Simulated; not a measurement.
# FeSnAg2S4, BLYP: a self-consistent calculation at fixed positions

Program: an electronic-structure code (development build), plane waves with its own PAW datasets. The cell matches entry 1008963 of the Crystallography Open Database, at 0.995 times its volume per atom.

## Input

Lengths are in Å, energies in eV and positions fractional. Keys for the starting density, mixing and convergence are left out.

```yaml
crystal:
  lattice:
    - [0.0, 5.730428, 0.0]
    - [5.730428, 0.0, 0.0]
    - [2.865214, 2.865214, -5.470861]
  atoms:
    - { symbol: Fe, position: [0.0, 0.0, 0.0] }
    - { symbol: Sn, position: [0.5, 0.5, 0.0] }
    - { symbol: Ag, position: [0.25, 0.75, 0.5] }
    - { symbol: Ag, position: [0.75, 0.25, 0.5] }
    - { symbol: S, position: [0.377, 0.377, 0.736] }
    - { symbol: S, position: [0.623, 0.113, 0.264] }
    - { symbol: S, position: [0.887, 0.887, 0.736] }
    - { symbol: S, position: [0.113, 0.623, 0.264] }
kpoints:
  mp_grid: { grid: [4, 4, 4], shift: [0.0, 0.0, 0.5] }
magnetization:
  spin_polarized: false
scf:
  occupations: { method: fermi_dirac }
  lower_state_search: "off"
hamiltonian:
  pseudopotentials: { kind: paw }
  xc: blyp
basis:
  ecutwfc: 420
```

## Result

- Free energy: -29366.8620 eV per cell, -3670.8577 eV per atom (its zero depends on the PAW datasets)
- Energy extrapolated to zero smearing: -29366.7046 eV per cell
- Valence electrons: 92
- k-points at the start of the run: 11
- Spin: not polarised

Electrons near each atom are the smooth valence density's integral over a sphere (radii in Å: Fe 1.40, Sn 1.40, Ag 1.40, S 1.32). The spheres may overlap, only waves up to 11 Å⁻¹ are summed, and the values aren't ionic charges.

| Atom | Electrons |
|---|---|
| Fe 1 | 15.28 |
| Sn 2 | 12.24 |
| Ag 3 | 18.29 |
| Ag 4 | 18.29 |
| S 5 | 5.41 |
| S 6 | 5.41 |
| S 7 | 5.41 |
| S 8 | 5.41 |

Long-wave Fourier components of the smooth valence density, as its integral over the cell times exp(-iG·r), in electrons:

| h k l | d, Å | Re | Im |
|---|---|---|---|
| 0 0 1 | 5.471 | -9.12 | 0.00 |
| 0 1 0 | 5.076 | 3.28 | 0.00 |
| 0 1 1 | 5.076 | 3.28 | 0.00 |
| 1 0 0 | 5.076 | 3.28 | 0.00 |
| 1 0 1 | 5.076 | 3.28 | 0.00 |
| 1 1 1 | 4.052 | -6.98 | 0.00 |
| 1 -1 0 | 4.052 | -6.98 | 0.00 |
| 1 1 0 | 3.256 | 47.2 | 12.0 |
| 1 1 2 | 3.256 | 47.2 | -12.0 |
| 1 -1 1 | 3.256 | 47.2 | 12.0 |
| 1 -1 -1 | 3.256 | 47.2 | -12.0 |
| 0 1 2 | 3.077 | 3.05 | 0.00 |
| 0 1 -1 | 3.077 | 3.05 | 0.00 |
| 1 0 2 | 3.077 | 3.05 | 0.00 |

This state isn't known to be the ground state.
